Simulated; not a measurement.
# CoS4Mo2, r2SCAN +U: a self-consistent calculation at fixed positions

Program: an electronic-structure code (development build), plane waves with its own PAW datasets. The cell matches entry 2106827 of the Crystallography Open Database, at 1.032 times its volume per atom.

## Input

Lengths are in Å, energies in eV and positions fractional. Keys for the starting density, mixing and convergence are left out.

```yaml
crystal:
  lattice:
    - [6.61467455, 1.6558161, 0.0]
    - [6.61467455, -1.6558161, 0.0]
    - [2.88094821, 0.0, -5.21667463]
  atoms:
    - { symbol: Co, position: [0.0, 0.0, 0.0], spin: -1.13 }
    - { symbol: S, position: [0.3622, 0.3622, 0.2984] }
    - { symbol: S, position: [0.6378, 0.6378, 0.7016] }
    - { symbol: S, position: [0.1045, 0.1045, 0.2321] }
    - { symbol: S, position: [0.8955, 0.8955, 0.7679] }
    - { symbol: Mo, position: [0.2569, 0.2569, 0.7957], spin: 4.0 }
    - { symbol: Mo, position: [0.7431, 0.7431, 0.2043], spin: 4.0 }
kpoints:
  mp_grid: { grid: [6, 6, 4], shift: [0.5, 0.5, 0.5] }
magnetization:
  spin_polarized: true
scf:
  occupations: { method: gaussian, width: 0.0154 }
  lower_state_search: "off"
hamiltonian:
  pseudopotentials: { kind: paw }
  xc: r2scan
  hubbard:
    projectors: all-electron-ortho-atomic
    sites: [{ species: Co, l: d, u: 6.85, j: 0.62 }]
basis:
  ecutwfc: 500
```

## Result

- Free energy: -18693.6149 eV per cell, -2670.5164 eV per atom (its zero depends on the PAW datasets)
- Valence electrons: 69
- Spin: collinear
- Total spin moment of the cell: about -1.7 μB

Electrons near each atom are the smooth valence density's integral over a sphere (radii in Å: Co 1.39, S 1.32, Mo 1.40). The spheres may overlap, only waves up to 11 Å⁻¹ are summed, and the values aren't ionic charges. The spin moments are the program's own, from other spheres that don't overlap.

| Atom | Electrons | Spin moment, μB |
|---|---|---|
| Co 1 | 16.61 | -1.78 |
| S 2 | 5.50 | 0.03 |
| S 3 | 5.50 | 0.03 |
| S 4 | 5.57 | 0.02 |
| S 5 | 5.57 | 0.02 |
| Mo 6 | 12.74 | 0.02 |
| Mo 7 | 12.74 | 0.02 |

Eigenvalues of the Hubbard occupation matrices (spin up; spin down):

- Co 1 3d: 0.06 0.06 0.96 0.97 0.97; 0.94 0.97 0.97 0.98 0.98

Long-wave Fourier components of the smooth valence density, as its integral over the cell times exp(-iG·r), in electrons:

| h k l | d, Å | Re | Im |
|---|---|---|---|
| 1 1 0 | 5.790 | -6.77 | 0.00 |
| 1 1 1 | 5.379 | 7.52 | 0.00 |
| 0 0 1 | 5.217 | 19.9 | 0.00 |
| 2 2 1 | 3.296 | 17.1 | 0.00 |
| 1 1 -1 | 3.185 | 10.2 | 0.00 |
| 0 1 0 | 3.184 | 13.1 | 0.00 |
| 1 0 0 | 3.184 | 13.1 | 0.00 |
| 1 1 2 | 2.978 | 19.8 | 0.00 |
| 2 2 0 | 2.895 | 18.0 | 0.00 |
| 0 1 1 | 2.894 | 21.2 | 0.00 |
| 1 0 1 | 2.894 | 21.2 | 0.00 |
| 2 2 2 | 2.689 | 9.36 | 0.00 |
| 0 0 2 | 2.608 | -6.13 | 0.00 |
| 1 2 1 | 2.608 | -6.95 | 0.00 |

This state isn't known to be the ground state.
